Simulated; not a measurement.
# ZnOs3N, a composed functional: a self-consistent calculation at fixed positions

Program: an electronic-structure code (development build), plane waves with its own PAW datasets. The cell is a known structure type with other elements put in, at an estimated volume. It was generated, and needn't be a real material.

## Input

Lengths are in Å, energies in eV and positions fractional. Keys for the starting density, mixing and convergence are left out.

```yaml
crystal:
  lattice:
    - [3.860624, 0.0, 0.0]
    - [0.0, 3.860624, 0.0]
    - [0.0, 0.0, 3.860624]
  atoms:
    - { symbol: Zn, position: [0.0, 0.0, 0.0], spin: 0.0 }
    - { symbol: Os, position: [0.0, 0.5, 0.5], spin: 2.0 }
    - { symbol: Os, position: [0.5, 0.0, 0.5], spin: 2.0 }
    - { symbol: Os, position: [0.5, 0.5, 0.0], spin: 2.0 }
    - { symbol: "N", position: [0.5, 0.5, 0.5], spin: 0.0 }
kpoints:
  mp_grid: { grid: [3, 3, 3], shift: [0, 0, 0] }
magnetization:
  spin_polarized: true
scf:
  occupations: { method: fermi_dirac }
hamiltonian:
  pseudopotentials: { kind: paw }
  xc:
    exchange: pbe
    correlation: pbe
    exx: { coeff: 0.171, omega: 0.301 }
basis:
  ecutwfc: 420
```

## Result

The hybrid ran on the mesh above. Its free energy and density were then corrected to a 5×5×5 mesh, by adding the change that a PBE run showed between the two meshes.

- Free energy: -37855.0766 eV per cell, -7571.0153 eV per atom (its zero depends on the PAW datasets)
- Valence electrons: 65
- k-points at the start of the run: 4
- Spin: collinear, with every site's spin moment under 0.01 μB

Electrons near each atom are the smooth valence density's integral over a sphere (radii in Å: Zn 1.40, Os 1.40, N 1.02). The spheres may overlap, only waves up to 11 Å⁻¹ are summed, and the values aren't ionic charges.

| Atom | Electrons |
|---|---|
| Zn 1 | 11.77 |
| Os 2 | 15.66 |
| Os 3 | 15.66 |
| Os 4 | 15.66 |
| N 5 | 5.87 |

Long-wave Fourier components of the smooth valence density, as its integral over the cell times exp(-iG·r), in electrons:

| h k l | d, Å | Re | Im |
|---|---|---|---|
| 0 0 1 | 3.861 | -5.38 | 0.00 |
| 0 1 0 | 3.861 | -5.38 | 0.00 |
| 1 0 0 | 3.861 | -5.38 | 0.00 |
| 0 1 1 | 2.730 | 2.71 | 0.00 |
| 0 1 -1 | 2.730 | 2.71 | 0.00 |
| 1 0 1 | 2.730 | 2.71 | 0.00 |
| 1 0 -1 | 2.730 | 2.71 | 0.00 |
| 1 1 0 | 2.730 | 2.71 | 0.00 |
| 1 -1 0 | 2.730 | 2.71 | 0.00 |
| 1 1 1 | 2.229 | 23.0 | 0.00 |
| 1 1 -1 | 2.229 | 23.0 | 0.00 |
| 1 -1 1 | 2.229 | 23.0 | 0.00 |
| 1 -1 -1 | 2.229 | 23.0 | 0.00 |
| 0 0 2 | 1.930 | 22.5 | 0.00 |

This state isn't known to be the ground state.
